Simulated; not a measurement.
# Cr2K2P4S14Se, PBE: a self-consistent calculation at fixed positions

Program: an electronic-structure code (development build), plane waves with its own PAW datasets. The cell is a crystal's, with a point defect. It was generated, and needn't be a real material.

## Input

Lengths are in Å, energies in eV and positions fractional. Keys for the starting density, mixing and convergence are left out.

```yaml
crystal:
  lattice:
    - [4.402696, 5.086445, 0.124074]
    - [4.283578, -4.980627, -0.306666]
    - [2.053988, -0.539461, -13.375769]
  atoms:
    - { symbol: Cr, position: [0.512181, 0.490403, 0.996565] }
    - { symbol: Cr, position: [0.462758, 0.455882, 0.505152] }
    - { symbol: K, position: [0.090255, 0.904067, 0.253585] }
    - { symbol: K, position: [0.072615, 0.907014, 0.754614] }
    - { symbol: P, position: [0.02921, 0.323216, 0.446152] }
    - { symbol: P, position: [0.04476, 0.357021, 0.953975] }
    - { symbol: P, position: [0.657654, 0.953116, 0.049971] }
    - { symbol: P, position: [0.652546, 0.944629, 0.521575] }
    - { symbol: S, position: [0.818376, 0.462762, 0.385571] }
    - { symbol: S, position: [0.806742, 0.443355, 0.879001] }
    - { symbol: S, position: [0.510674, 0.12781, 0.125751] }
    - { symbol: S, position: [0.522462, 0.145194, 0.62772] }
    - { symbol: S, position: [0.534295, 0.867841, 0.429033] }
    - { symbol: S, position: [0.489423, 0.822074, 0.917618] }
    - { symbol: S, position: [0.134273, 0.466575, 0.086182] }
    - { symbol: S, position: [0.159361, 0.53068, 0.575536] }
    - { symbol: S, position: [0.304357, 0.393133, 0.353541] }
    - { symbol: S, position: [0.306146, 0.384368, 0.85027] }
    - { symbol: S, position: [0.611053, 0.667297, 0.1414] }
    - { symbol: S, position: [0.657665, 0.674209, 0.623299] }
    - { symbol: S, position: [0.017085, 0.009072, 0.012966] }
    - { symbol: S, position: [0.958352, 0.999911, 0.495069] }
    - { symbol: Se, position: [0.636002, 0.148338, 0.3229] }
kpoints:
  mp_grid: { grid: [3, 3, 2], shift: [0.0, 0.5, 0.5] }
magnetization:
  spin_polarized: false
scf:
  occupations: { method: fermi_dirac }
  lower_state_search: "off"
hamiltonian:
  pseudopotentials: { kind: paw }
  xc: pbe
basis:
  ecutwfc: 420
```

## Result

- Free energy: -30951.5424 eV per cell, -1345.7192 eV per atom (its zero depends on the PAW datasets)
- Energy extrapolated to zero smearing: -30951.2232 eV per cell
- Valence electrons: 166
- k-points at the start of the run: 9
- Spin: not polarised

Electrons near each atom are the smooth valence density's integral over a sphere (radii in Å: Cr 1.40, K 1.40, P 1.39, S 1.32, Se 1.40). The spheres may overlap, only waves up to 11 Å⁻¹ are summed, and the values aren't ionic charges.

| Atom | Electrons |
|---|---|
| Cr 1 | 13.07 |
| Cr 2 | 13.12 |
| K 3 | 7.79 |
| K 4 | 7.77 |
| P 5 | 5.25 |
| P 6 | 5.10 |
| P 7 | 5.03 |
| P 8 | 6.28 |
| S 9 | 5.54 |
| S 10 | 5.38 |
| S 11 | 5.43 |
| S 12 | 5.17 |
| S 13 | 6.24 |
| S 14 | 5.19 |
| S 15 | 5.27 |
| S 16 | 5.11 |
| S 17 | 5.35 |
| S 18 | 5.25 |
| S 19 | 5.42 |
| S 20 | 5.38 |
| S 21 | 5.21 |
| S 22 | 5.59 |
| Se 23 | 15.12 |

Long-wave Fourier components of the smooth valence density, as its integral over the cell times exp(-iG·r), in electrons:

| h k l | d, Å | Re | Im |
|---|---|---|---|
| 0 0 1 | 13.293 | -7.96 | -15.0 |
| 0 0 2 | 6.646 | 32.5 | 11.9 |
| 1 0 0 | 6.634 | -28.3 | 8.03 |
| 0 1 0 | 6.393 | -10.1 | -11.7 |
| 0 1 1 | 6.228 | -15.7 | -3.68 |
| 1 0 1 | 6.132 | 13.3 | 2.60 |
| 1 0 -1 | 5.758 | -5.44 | -12.4 |
| 0 1 -1 | 5.386 | 5.53 | 15.0 |
| 0 1 2 | 5.103 | -13.1 | -5.85 |
| 1 -1 0 | 5.019 | 15.2 | 6.49 |
| 1 0 2 | 4.892 | -23.5 | 4.04 |
| 1 -1 -1 | 4.834 | 5.10 | -13.7 |
| 1 -1 1 | 4.568 | 6.66 | 11.2 |
| 1 0 -2 | 4.521 | -14.9 | 0.19 |

This state isn't known to be the ground state.
